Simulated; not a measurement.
# LaCo2B2, r2SCAN with spin-orbit coupling: a self-consistent calculation at fixed positions

Program: an electronic-structure code (development build), plane waves with its own PAW datasets. The cell is strained, with displaced atoms. It was generated, and needn't be a real material.

## Input

Lengths are in Å, energies in eV and positions fractional. Keys for the starting density, mixing and convergence are left out.

```yaml
crystal:
  lattice:
    - [-0.031075, 3.691972, 0.034894]
    - [3.674403, -0.031075, 0.031486]
    - [1.777188, 1.781159, -4.896217]
  atoms:
    - { symbol: La, position: [0.008786, 0.988161, 0.996676] }
    - { symbol: Co, position: [0.770042, 0.256901, 0.494508], spin: 3, spin_axis: [-0.00842, 0.99992, 0.00945] }
    - { symbol: Co, position: [0.228133, 0.761935, 0.529103], spin: 3, spin_axis: [-0.00842, 0.99992, 0.00945] }
    - { symbol: B, position: [0.370912, 0.381716, 0.225558] }
    - { symbol: B, position: [0.646808, 0.661874, 0.712431] }
kpoints:
  mp_grid: { grid: [5, 5, 4], shift: [0.5, 0.5, 0.5] }
magnetization:
  noncollinear: true
  spin_orbit: true
scf:
  occupations: { method: fermi_dirac }
hamiltonian:
  pseudopotentials: { kind: paw_fr }
  xc: r2scan
basis:
  ecutwfc: 500
```

## Result

- Free energy: -16824.4390 eV per cell, -3364.8878 eV per atom (its zero depends on the PAW datasets)
- Energy extrapolated to zero smearing: -16824.3901 eV per cell
- Valence electrons: 51
- k-points at the start of the run: 100
- Spin: spinor wavefunctions
- Total spin moment of the cell: about (0.0, 0.0, 0.0) μB

Electrons near each atom are the smooth valence density's integral over a sphere (radii in Å: La 1.40, Co 1.39, B 1.15). The spheres may overlap, only waves up to 11 Å⁻¹ are summed, and the values aren't ionic charges. The spin moments are the program's own, under a smooth weight round each atom that overlaps its neighbours', so an atom can show some of a neighbour's spin and they needn't add up to the total.

| Atom | Electrons | Spin moment (x, y, z), μB |
|---|---|---|
| La 1 | 8.36 | 0.00, 0.00, 0.00 |
| Co 2 | 17.03 | 0.00, -0.02, 0.00 |
| Co 3 | 17.08 | 0.00, 0.02, 0.00 |
| B 4 | 2.59 | 0.00, 0.00, 0.00 |
| B 5 | 2.83 | 0.00, 0.00, 0.00 |

Long-wave Fourier components of the smooth valence density, as its integral over the cell times exp(-iG·r), in electrons:

| h k l | d, Å | Re | Im |
|---|---|---|---|
| 0 0 1 | 4.928 | -22.8 | 2.36 |
| 1 0 0 | 3.479 | 6.45 | -0.14 |
| 0 1 0 | 3.462 | 3.30 | 0.66 |
| 1 0 1 | 3.434 | 1.93 | -0.48 |
| 0 1 1 | 3.422 | -0.89 | 0.78 |
| 1 -1 0 | 2.626 | -17.9 | -1.72 |
| 1 1 1 | 2.582 | -17.9 | 3.08 |
| 1 0 -1 | 2.478 | -1.25 | -0.99 |
| 0 1 -1 | 2.471 | 6.16 | -0.31 |
| 0 0 2 | 2.464 | 22.5 | -3.91 |
| 1 0 2 | 2.430 | 1.86 | 0.64 |
| 0 1 2 | 2.428 | 8.77 | -0.47 |
| 1 -1 -1 | 2.319 | 22.8 | 2.54 |
| 1 -1 1 | 2.317 | 23.6 | -0.45 |

This state isn't known to be the ground state.
